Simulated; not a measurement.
# F6YCs2Na, r2SCAN: a self-consistent calculation at fixed positions

Program: an electronic-structure code (development build), plane waves with its own PAW datasets. The cell is strained, with displaced atoms. It was generated, and needn't be a real material.

## Input

Lengths are in Å, energies in eV and positions fractional. Keys for the starting density, mixing and convergence are left out.

```yaml
crystal:
  lattice:
    - [0.049955, 4.406918, 4.402532]
    - [4.426325, -0.002664, 4.45515]
    - [4.513662, 4.546873, -0.09]
  atoms:
    - { symbol: F, position: [0.757935, 0.250691, 0.241988] }
    - { symbol: F, position: [0.252852, 0.755152, 0.227597] }
    - { symbol: F, position: [0.190969, 0.79997, 0.742582] }
    - { symbol: F, position: [0.771026, 0.231147, 0.743658] }
    - { symbol: F, position: [0.284428, 0.226216, 0.739019] }
    - { symbol: F, position: [0.688579, 0.791007, 0.296414] }
    - { symbol: "Y", position: [0.97592, 0.999494, 0.008306] }
    - { symbol: Cs, position: [0.249374, 0.268259, 0.223948] }
    - { symbol: Cs, position: [0.751617, 0.711614, 0.75511] }
    - { symbol: Na, position: [0.47228, 0.510534, 0.481223] }
kpoints:
  mp_grid: { grid: [4, 4, 4], shift: [0.0, 0.0, 0.5] }
magnetization:
  spin_polarized: false
scf:
  occupations: { method: methfessel_paxton, width: 0.0751 }
  lower_state_search: "off"
hamiltonian:
  pseudopotentials: { kind: paw }
  xc: r2scan
basis:
  ecutwfc: 500
```

## Result

- Free energy: -21596.6275 eV per cell, -2159.6628 eV per atom (its zero depends on the PAW datasets)
- Energy extrapolated to zero smearing: -21596.6275 eV per cell
- Valence electrons: 80
- k-points at the start of the run: 32
- Spin: not polarised

Electrons near each atom are the smooth valence density's integral over a sphere (radii in Å: F 0.96, Y 1.40, Cs 1.40, Na 1.40). The spheres may overlap, only waves up to 11 Å⁻¹ are summed, and the values aren't ionic charges.

| Atom | Electrons |
|---|---|
| F 1 | 6.75 |
| F 2 | 6.75 |
| F 3 | 6.76 |
| F 4 | 6.75 |
| F 5 | 6.72 |
| F 6 | 6.74 |
| Y 7 | 9.03 |
| Cs 8 | 6.71 |
| Cs 9 | 6.71 |
| Na 10 | 8.52 |

Long-wave Fourier components of the smooth valence density, as the integral over the cell of the density times exp(-iG·r), in electrons:

| h k l | d, Å | Re | Im |
|---|---|---|---|
| 0 0 1 | 5.278 | -0.33 | -0.90 |
| 0 1 0 | 5.142 | 3.70 | -0.05 |
| 1 1 1 | 5.139 | 1.90 | -0.98 |
| 1 0 0 | 5.063 | -0.30 | -0.14 |
| 1 0 1 | 4.475 | 16.4 | 4.33 |
| 1 1 0 | 4.472 | 17.3 | 0.53 |
| 0 1 1 | 4.443 | 16.4 | -0.15 |
| 0 1 -1 | 3.215 | 7.12 | -3.44 |
| 1 1 2 | 3.202 | 6.83 | -1.07 |
| 1 0 -1 | 3.164 | 9.03 | -4.07 |
| 1 2 1 | 3.140 | 7.64 | 6.72 |
| 2 1 1 | 3.114 | 6.23 | 7.25 |
| 1 -1 0 | 3.106 | 6.88 | 1.38 |
| 1 0 2 | 2.746 | -6.54 | -3.12 |

This state isn't known to be the ground state.
